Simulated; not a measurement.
# B2O6I2Cd2, a composed functional: a self-consistent calculation at fixed positions

Program: an electronic-structure code (development build), plane waves with its own PAW datasets. The cell is a known structure type with other elements put in, at an estimated volume. It was generated, and needn't be a real material.

## Input

Lengths are in Å, energies in eV and positions fractional. Keys for the starting density, mixing and convergence are left out.

```yaml
crystal:
  lattice:
    - [2.271108, 4.61101, 3.001729]
    - [6.988975, 0.0, 0.0]
    - [-0.037732, 0.14829, -6.003459]
  atoms:
    - { symbol: B, position: [0.1958, 0.734, 0.9317] }
    - { symbol: B, position: [0.8042, 0.266, 0.0683] }
    - { symbol: O, position: [0.3716, 0.8183, 0.8583] }
    - { symbol: O, position: [0.6284, 0.1817, 0.1417] }
    - { symbol: O, position: [0.2702, 0.6993, 0.2222] }
    - { symbol: O, position: [0.7298, 0.3007, 0.7778] }
    - { symbol: I, position: [0.434, 0.334, 0.367] }
    - { symbol: I, position: [0.566, 0.666, 0.633] }
    - { symbol: Cd, position: [0.15638, 0.23398, 0.74216] }
    - { symbol: Cd, position: [0.84362, 0.76602, 0.25784] }
    - { symbol: O, position: [0.0426, 0.322, 0.287] }
    - { symbol: O, position: [0.9574, 0.678, 0.713] }
kpoints:
  mp_grid: { grid: [4, 3, 4], shift: [0.0, 0.5, 0.0] }
magnetization:
  spin_polarized: false
scf:
  occupations: { method: fermi_dirac }
  lower_state_search: "off"
hamiltonian:
  pseudopotentials: { kind: paw }
  xc:
    exchange: { pbe: { weight: 1.0, kappa: 1.227, mu: 0.1337 } }
    correlation: pbesol
basis:
  ecutwfc: 420
```

## Result

- Free energy: -34948.1336 eV per cell, -2912.3445 eV per atom (its zero depends on the PAW datasets)
- Energy extrapolated to zero smearing: -34948.0261 eV per cell
- Valence electrons: 116
- k-points at the start of the run: 26
- Spin: not polarised

Electrons near each atom are the smooth valence density's integral over a sphere (radii in Å: B 1.15, O 0.95, I 1.40, Cd 1.40). The spheres may overlap, only waves up to 11 Å⁻¹ are summed, and the values aren't ionic charges.

| Atom | Electrons |
|---|---|
| B 1 | 3.30 |
| B 2 | 3.30 |
| O 3 | 5.60 |
| O 4 | 5.60 |
| O 5 | 5.67 |
| O 6 | 5.67 |
| I 7 | 15.10 |
| I 8 | 15.10 |
| Cd 9 | 18.45 |
| Cd 10 | 18.45 |
| O 11 | 5.62 |
| O 12 | 5.62 |

Long-wave Fourier components of the smooth valence density, as its integral over the cell times exp(-iG·r), in electrons:

| h k l | d, Å | Re | Im |
|---|---|---|---|
| 0 1 0 | 6.298 | -15.4 | 0.00 |
| 0 0 1 | 5.112 | -10.2 | 0.00 |
| 1 0 -1 | 4.999 | -4.62 | 0.00 |
| 1 1 0 | 4.914 | -11.9 | 0.00 |
| 1 0 0 | 4.684 | -2.96 | 0.00 |
| 0 1 1 | 4.488 | 19.0 | 0.00 |
| 1 1 -1 | 4.487 | -32.9 | 0.00 |
| 0 1 -1 | 3.597 | 2.92 | 0.00 |
| 1 -1 -1 | 3.518 | -10.4 | 0.00 |
| 1 2 0 | 3.378 | -3.22 | 0.00 |
| 1 -1 0 | 3.159 | 20.3 | 0.00 |
| 0 2 0 | 3.149 | -58.5 | 0.00 |
| 1 1 1 | 3.020 | 39.3 | 0.00 |
| 1 2 -1 | 3.019 | 7.59 | 0.00 |

This state isn't known to be the ground state.
